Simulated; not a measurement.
# BaMg2Hf2Si2, PBE: a self-consistent calculation at fixed positions

Program: an electronic-structure code (development build), plane waves with its own PAW datasets. The cell is a crystal's, with a point defect. It was generated, and needn't be a real material.

## Input

Lengths are in Å, energies in eV and positions fractional. Keys for the starting density, mixing and convergence are left out.

```yaml
crystal:
  lattice:
    - [2.353987, 3.951752, 0.009802]
    - [-2.420152, 3.989952, -0.000526]
    - [-2.378505, 1.352873, 8.628948]
  atoms:
    - { symbol: Ba, position: [0.018474, 0.988636, 0.006356] }
    - { symbol: Mg, position: [0.884725, 0.250753, 0.585391] }
    - { symbol: Mg, position: [0.141579, 0.719856, 0.393641] }
    - { symbol: Hf, position: [0.453771, 0.120202, 0.280908] }
    - { symbol: Si, position: [0.566509, 0.870551, 0.707179] }
    - { symbol: Si, position: [0.750777, 0.497409, 0.274383] }
    - { symbol: Hf, position: [0.251553, 0.51242, 0.736528] }
kpoints:
  mp_grid: { grid: [5, 5, 2], shift: [0.5, 0.0, 0.5] }
magnetization:
  spin_polarized: false
scf:
  occupations: { method: cold, width: 0.0118 }
  lower_state_search: "off"
hamiltonian:
  pseudopotentials: { kind: paw }
  xc: pbe
basis:
  ecutwfc: 420
```

## Result

- Free energy: -42510.1252 eV per cell, -6072.8750 eV per atom (its zero depends on the PAW datasets)
- Energy extrapolated to zero smearing: -42510.1250 eV per cell
- Valence electrons: 90
- k-points at the start of the run: 25
- Spin: not polarised

Electrons near each atom are the smooth valence density's integral over a sphere (radii in Å: Ba 1.40, Mg 1.40, Hf 1.40, Si 1.40). The spheres may overlap, only waves up to 11 Å⁻¹ are summed, and the values aren't ionic charges.

| Atom | Electrons |
|---|---|
| Ba 1 | 7.43 |
| Mg 2 | 9.06 |
| Mg 3 | 9.18 |
| Hf 4 | 24.02 |
| Si 5 | 3.31 |
| Si 6 | 3.45 |
| Hf 7 | 24.01 |

Long-wave Fourier components of the smooth valence density, as its integral over the cell times exp(-iG·r), in electrons:

| h k l | d, Å | Re | Im |
|---|---|---|---|
| 0 0 1 | 8.633 | -15.2 | -1.10 |
| 0 0 2 | 4.316 | -32.6 | 4.17 |
| 0 1 1 | 4.068 | -2.47 | -27.5 |
| 1 0 0 | 4.016 | -5.29 | -24.8 |
| 0 1 0 | 3.930 | -2.49 | -10.5 |
| 1 1 0 | 3.923 | -2.55 | 26.2 |
| 1 0 -1 | 3.870 | -8.87 | -14.6 |
| 1 1 1 | 3.799 | -5.22 | 13.9 |
| 0 1 2 | 3.473 | 2.28 | 13.7 |
| 1 0 1 | 3.449 | 7.79 | 18.0 |
| 1 1 -1 | 3.381 | 4.39 | -18.7 |
| 0 1 -1 | 3.229 | 10.3 | 31.0 |
| 1 0 -2 | 3.189 | 16.2 | 27.9 |
| 1 1 2 | 3.155 | 11.3 | -30.5 |

This state isn't known to be the ground state.
